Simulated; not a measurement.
# Ba2F4, a composed functional: a self-consistent calculation at fixed positions

Program: an electronic-structure code (development build), plane waves with its own PAW datasets. The cell is strained, with displaced atoms. It was generated, and needn't be a real material.

## Input

Lengths are in Å, energies in eV and positions fractional. Keys for the starting density, mixing and convergence are left out.

```yaml
crystal:
  lattice:
    - [-3.145527, 0.008694, 3.122809]
    - [3.187823, 0.045475, 3.165105]
    - [0.036782, 6.074058, 0.054169]
  atoms:
    - { symbol: Ba, position: [0.007463, 0.011891, 0.957898] }
    - { symbol: Ba, position: [0.506581, 0.463272, 0.521937] }
    - { symbol: F, position: [0.993119, 0.555108, 0.192373] }
    - { symbol: F, position: [0.51419, 0.024572, 0.769447] }
    - { symbol: F, position: [0.984515, 0.524696, 0.795659] }
    - { symbol: F, position: [0.402824, 0.039237, 0.251719] }
kpoints:
  mp_grid: { grid: [4, 4, 3], shift: [0.0, 0.5, 0.0] }
magnetization:
  spin_polarized: false
scf:
  occupations: { method: fermi_dirac, width: 0.0239 }
  lower_state_search: "off"
hamiltonian:
  pseudopotentials: { kind: paw }
  xc: { exchange: { rpw86: 0.47, b88: 0.53 }, correlation: pbe }
total_charge: 1
basis:
  ecutwfc: 420
```

## Result

- Free energy: -15240.3433 eV per cell, -2540.0572 eV per atom (its zero depends on the PAW datasets)
- Energy extrapolated to zero smearing: -15240.3249 eV per cell
- Valence electrons: 47
- k-points at the start of the run: 24
- Spin: not polarised

Electrons near each atom are the smooth valence density's integral over a sphere (radii in Å: Ba 1.40, F 0.96). The spheres may overlap, only waves up to 11 Å⁻¹ are summed, and the values aren't ionic charges.

| Atom | Electrons |
|---|---|
| Ba 1 | 7.38 |
| Ba 2 | 7.28 |
| F 3 | 6.54 |
| F 4 | 6.69 |
| F 5 | 6.65 |
| F 6 | 6.58 |

Long-wave Fourier components of the smooth valence density, as its integral over the cell times exp(-iG·r), in electrons:

| h k l | d, Å | Re | Im |
|---|---|---|---|
| 0 0 1 | 6.073 | 4.94 | 3.02 |
| 0 1 0 | 4.491 | 0.40 | -1.16 |
| 1 0 0 | 4.432 | 1.07 | -2.23 |
| 0 1 1 | 3.647 | 6.75 | 1.83 |
| 1 0 1 | 3.587 | 7.84 | -0.34 |
| 0 1 -1 | 3.576 | 5.13 | 1.29 |
| 1 0 -1 | 3.573 | 16.3 | 0.30 |
| 1 -1 0 | 3.166 | -12.6 | -9.11 |
| 1 1 0 | 3.143 | -14.3 | 1.60 |
| 0 0 2 | 3.037 | -13.3 | 1.66 |
| 1 -1 -1 | 2.821 | 0.44 | 0.85 |
| 1 1 1 | 2.812 | -5.83 | 0.53 |
| 1 -1 1 | 2.794 | -7.87 | -1.17 |
| 1 1 -1 | 2.772 | -1.88 | -0.69 |

This state isn't known to be the ground state.
